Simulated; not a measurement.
# Li2Rh5, r2SCAN: a self-consistent calculation at fixed positions

Program: an electronic-structure code (development build), plane waves with its own PAW datasets. The cell is a stack of two films. It was generated, and needn't be a real material.

## Input

Lengths are in Å, energies in eV and positions fractional. Keys for the starting density, mixing and convergence are left out.

```yaml
crystal:
  lattice:
    - [2.986693, -0.029383, -0.038731]
    - [1.4679, 2.517413, 0.004853]
    - [-0.211903, 0.153004, 15.862079]
  atoms:
    - { symbol: Li, position: [0.148316, 0.225474, 0.091108] }
    - { symbol: Li, position: [0.449776, 0.552693, 0.277675] }
    - { symbol: Rh, position: [0.356126, 0.320463, 0.463404] }
    - { symbol: Rh, position: [0.672247, 0.660789, 0.578321] }
    - { symbol: Rh, position: [0.029769, 0.993841, 0.695327] }
    - { symbol: Rh, position: [0.358758, 0.322431, 0.815237] }
    - { symbol: Rh, position: [0.723636, 0.629537, 0.940195] }
kpoints:
  mp_grid: { grid: [7, 7, 2], shift: [0.0, 0.0, 0.0] }
magnetization:
  spin_polarized: false
scf:
  occupations: { method: fermi_dirac, width: 0.0456 }
  lower_state_search: "off"
hamiltonian:
  pseudopotentials: { kind: paw }
  xc: r2scan
basis:
  ecutwfc: 500
```

## Result

- Free energy: -32483.6410 eV per cell, -4640.5201 eV per atom (its zero depends on the PAW datasets)
- Energy extrapolated to zero smearing: -32483.6038 eV per cell
- Valence electrons: 91
- k-points at the start of the run: 50
- Spin: not polarised

Electrons near each atom are the smooth valence density's integral over a sphere (radii in Å: Li 1.40, Rh 1.40). The spheres may overlap, only waves up to 11 Å⁻¹ are summed, and the values aren't ionic charges.

| Atom | Electrons |
|---|---|
| Li 1 | 2.53 |
| Li 2 | 2.42 |
| Rh 3 | 16.20 |
| Rh 4 | 16.55 |
| Rh 5 | 16.49 |
| Rh 6 | 16.36 |
| Rh 7 | 16.09 |

Long-wave Fourier components of the smooth valence density, as its integral over the cell times exp(-iG·r), in electrons:

| h k l | d, Å | Re | Im |
|---|---|---|---|
| 0 0 1 | 15.856 | -12.5 | 36.8 |
| 0 0 2 | 7.928 | 10.1 | 4.68 |
| 0 0 3 | 5.285 | -6.66 | 5.64 |
| 0 0 4 | 3.964 | 5.56 | 8.08 |
| 0 0 5 | 3.171 | -3.51 | -0.99 |
| 0 0 6 | 2.643 | -4.01 | 14.2 |
| 1 0 0 | 2.594 | -8.98 | -0.72 |
| 1 0 -1 | 2.573 | 5.60 | 2.12 |
| 1 1 0 | 2.550 | -8.44 | -1.31 |
| 1 0 1 | 2.547 | 1.83 | 7.86 |
| 0 1 0 | 2.531 | -11.2 | -2.82 |
| 1 1 -1 | 2.523 | -4.25 | -5.70 |
| 1 1 1 | 2.513 | -1.72 | -4.23 |
| 0 1 1 | 2.507 | -3.02 | 5.05 |

This state isn't known to be the ground state.
